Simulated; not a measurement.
# V2Cu2O4, PBE +U: a self-consistent calculation at fixed positions

Program: an electronic-structure code (development build), plane waves with its own PAW datasets. The cell is a known structure type with other elements put in, at an estimated volume. It was generated, and needn't be a real material.

## Input

Lengths are in Å, energies in eV and positions fractional. Keys for the starting density, mixing and convergence are left out.

```yaml
crystal:
  lattice:
    - [0.79210808, -3.01610901, 0.0]
    - [0.0, 3.22413118, -5.33877633]
    - [5.34619088, 3.01610901, 0.0]
  atoms:
    - { symbol: V, position: [0.0, 0.0, 0.0] }
    - { symbol: V, position: [0.0, 0.5, 0.0] }
    - { symbol: Cu, position: [0.5, 0.25, 0.5] }
    - { symbol: Cu, position: [0.5, 0.75, 0.5] }
    - { symbol: O, position: [0.11111, 0.444445, 0.33333] }
    - { symbol: O, position: [0.11111, 0.944445, 0.33333] }
    - { symbol: O, position: [0.88889, 0.055555, 0.66667] }
    - { symbol: O, position: [0.88889, 0.555555, 0.66667] }
kpoints:
  mp_grid: { grid: [7, 4, 3], shift: [0.5, 0.0, 0.5] }
magnetization:
  spin_polarized: true
scf:
  occupations: { method: cold, width: 0.0129 }
hamiltonian:
  pseudopotentials: { kind: paw }
  xc: pbe
  hubbard:
    projectors: all-electron-ortho-atomic
    sites:
      - { species: Cu, l: d, u_eff: 4.39 }
      - { species: V, l: d, u_eff: 4.27 }
basis:
  ecutwfc: 420
```

## Result

- Free energy: -21333.0744 eV per cell, -2666.6343 eV per atom (its zero depends on the PAW datasets)
- Energy extrapolated to zero smearing: -21333.0744 eV per cell
- Valence electrons: 88
- k-points at the start of the run: 43 (the crystal's symmetry wasn't imposed)
- Spin: collinear
- Total spin moment of the cell: about -1.7 μB

Electrons near each atom are the smooth valence density's integral over a sphere (radii in Å: V 1.40, Cu 1.40, O 0.95). The spheres may overlap, only waves up to 11 Å⁻¹ are summed, and the values aren't ionic charges. The spin moments are the program's own, from other spheres that don't overlap.

| Atom | Electrons | Spin moment, μB |
|---|---|---|
| V 1 | 12.09 | -1.74 |
| V 2 | 12.16 | 1.97 |
| Cu 3 | 18.91 | -0.64 |
| Cu 4 | 18.90 | -0.66 |
| O 5 | 5.66 | -0.35 |
| O 6 | 5.67 | -0.01 |
| O 7 | 5.67 | -0.07 |
| O 8 | 5.66 | -0.36 |

Long-wave Fourier components of the smooth valence density, as its integral over the cell times exp(-iG·r), in electrons:

| h k l | d, Å | Re | Im |
|---|---|---|---|
| 0 0 1 | 5.868 | -23.7 | -0.01 |
| 0 1 0 | 5.339 | -0.07 | 0.00 |
| 0 1 1 | 4.286 | -0.06 | -0.01 |
| 0 1 -1 | 3.681 | -0.05 | 0.03 |
| 1 -1 0 | 3.014 | -0.05 | -0.03 |
| 1 -1 -1 | 3.014 | -0.04 | 0.04 |
| 0 0 2 | 2.934 | 36.0 | 0.01 |
| 0 1 2 | 2.754 | -0.05 | 0.00 |
| 0 2 0 | 2.669 | 0.38 | 0.00 |
| 1 0 0 | 2.669 | 0.36 | 0.00 |
| 1 -2 -1 | 2.669 | 0.39 | 0.00 |
| 0 2 1 | 2.582 | 44.4 | -0.01 |
| 1 0 -1 | 2.582 | 44.4 | 0.00 |
| 1 -2 0 | 2.582 | 44.4 | -0.01 |

This state isn't known to be the ground state.
